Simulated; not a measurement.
# Al2Sn2Sr3, a composed functional: a self-consistent calculation at fixed positions

Program: an electronic-structure code (development build), plane waves with its own PAW datasets. The cell is a known structure type with other elements put in, at an estimated volume. It was generated, and needn't be a real material.

## Input

Lengths are in Å, energies in eV and positions fractional. Keys for the starting density, mixing and convergence are left out.

```yaml
crystal:
  lattice:
    - [0.0, 0.0, 5.031307]
    - [4.419469, 0.0, 0.0]
    - [2.209735, 9.925047, -2.515653]
  atoms:
    - { symbol: Al, position: [0.4378, 0.0622, 0.8756] }
    - { symbol: Al, position: [0.5622, 0.9378, 0.1244] }
    - { symbol: Sn, position: [0.3629, 0.6371, 0.7258] }
    - { symbol: Sn, position: [0.6371, 0.3629, 0.2742] }
    - { symbol: Sr, position: [0.0, 0.5, 0.0] }
    - { symbol: Sr, position: [0.1829, 0.8171, 0.3658] }
    - { symbol: Sr, position: [0.8171, 0.1829, 0.6342] }
kpoints:
  mp_grid: { grid: [4, 4, 2], shift: [0.0, 0.5, 0.0] }
magnetization:
  spin_polarized: false
scf:
  occupations: { method: fermi_dirac }
  lower_state_search: "off"
hamiltonian:
  pseudopotentials: { kind: paw }
  xc: { exchange: { b88: 0.82, rpw86: 0.18 }, correlation: vwn5 }
basis:
  ecutwfc: 420
```

## Result

- Free energy: -24143.0760 eV per cell, -3449.0109 eV per atom (its zero depends on the PAW datasets)
- Energy extrapolated to zero smearing: -24143.0465 eV per cell
- Valence electrons: 64
- k-points at the start of the run: 16
- Spin: not polarised

Electrons near each atom are the smooth valence density's integral over a sphere (radii in Å: Al 1.40, Sn 1.40, Sr 1.40). The spheres may overlap, only waves up to 11 Å⁻¹ are summed, and the values aren't ionic charges.

| Atom | Electrons |
|---|---|
| Al 1 | 2.17 |
| Al 2 | 2.17 |
| Sn 3 | 12.46 |
| Sn 4 | 12.46 |
| Sr 5 | 8.02 |
| Sr 6 | 8.03 |
| Sr 7 | 8.03 |

Long-wave Fourier components of the smooth valence density, as its integral over the cell times exp(-iG·r), in electrons:

| h k l | d, Å | Re | Im |
|---|---|---|---|
| 0 0 1 | 9.925 | -3.23 | 0.00 |
| 0 0 2 | 4.963 | -16.2 | 0.00 |
| 1 0 0 | 4.877 | -4.95 | 0.00 |
| 1 0 -1 | 4.877 | -4.95 | 0.00 |
| 0 1 0 | 4.314 | -12.3 | 0.00 |
| 0 1 1 | 4.314 | -12.3 | 0.00 |
| 1 0 1 | 4.005 | 10.8 | 0.00 |
| 1 0 -2 | 4.005 | 10.8 | 0.00 |
| 0 1 2 | 3.675 | 0.93 | 0.00 |
| 0 1 -1 | 3.675 | 0.93 | 0.00 |
| 1 1 0 | 3.320 | 21.5 | 0.00 |
| 1 -1 -1 | 3.320 | 21.5 | 0.00 |
| 0 0 3 | 3.308 | 20.7 | 0.00 |
| 1 1 1 | 3.149 | -15.0 | 0.00 |

This state isn't known to be the ground state.
